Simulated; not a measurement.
# TlSc3B, PBE with spin-orbit coupling: a self-consistent calculation at fixed positions

Program: an electronic-structure code (development build), plane waves with its own PAW datasets. The cell matches entry 1511325 of the Crystallography Open Database, at 0.977 times its volume per atom.

## Input

Lengths are in Å, energies in eV and positions fractional. Keys for the starting density, mixing and convergence are left out.

```yaml
crystal:
  lattice:
    - [4.485697, 0.0, 0.0]
    - [0.0, 4.485697, 0.0]
    - [0.0, 0.0, 4.485697]
  atoms:
    - { symbol: Tl, position: [0.0, 0.0, 0.0] }
    - { symbol: Sc, position: [0.0, 0.5, 0.5] }
    - { symbol: Sc, position: [0.5, 0.0, 0.5] }
    - { symbol: Sc, position: [0.5, 0.5, 0.0] }
    - { symbol: B, position: [0.5, 0.5, 0.5] }
kpoints:
  mp_grid: { grid: [4, 4, 4], shift: [0.5, 0.5, 0.5] }
magnetization:
  noncollinear: true
  spin_orbit: true
scf:
  occupations: { method: methfessel_paxton, width: 0.0152 }
hamiltonian:
  pseudopotentials: { kind: paw_fr }
  xc: pbe
basis:
  ecutwfc: 420
```

## Result

- Free energy: -18044.9836 eV per cell, -3608.9967 eV per atom (its zero depends on the PAW datasets)
- Energy extrapolated to zero smearing: -18044.9833 eV per cell
- Valence electrons: 49
- k-points at the start of the run: 4
- Spin: spinor wavefunctions, with every site's spin moment under 0.01 μB

Electrons near each atom are the smooth valence density's integral over a sphere (radii in Å: Tl 1.40, Sc 1.40, B 1.15). The spheres may overlap, only waves up to 11 Å⁻¹ are summed, and the values aren't ionic charges.

| Atom | Electrons |
|---|---|
| Tl 1 | 11.51 |
| Sc 2 | 9.75 |
| Sc 3 | 9.75 |
| Sc 4 | 9.75 |
| B 5 | 3.13 |

Long-wave Fourier components of the smooth valence density, as its integral over the cell times exp(-iG·r), in electrons:

| h k l | d, Å | Re | Im |
|---|---|---|---|
| 0 0 1 | 4.486 | -1.00 | 0.00 |
| 0 1 0 | 4.486 | -1.00 | 0.00 |
| 1 0 0 | 4.486 | -1.00 | 0.00 |
| 0 1 1 | 3.172 | 2.47 | 0.00 |
| 0 1 -1 | 3.172 | 2.47 | 0.00 |
| 1 0 1 | 3.172 | 2.47 | 0.00 |
| 1 0 -1 | 3.172 | 2.47 | 0.00 |
| 1 1 0 | 3.172 | 2.47 | 0.00 |
| 1 -1 0 | 3.172 | 2.47 | 0.00 |
| 1 1 1 | 2.590 | 21.1 | 0.00 |
| 1 1 -1 | 2.590 | 21.1 | 0.00 |
| 1 -1 1 | 2.590 | 21.1 | 0.00 |
| 1 -1 -1 | 2.590 | 21.1 | 0.00 |
| 0 0 2 | 2.243 | 19.5 | 0.00 |

This state isn't known to be the ground state.
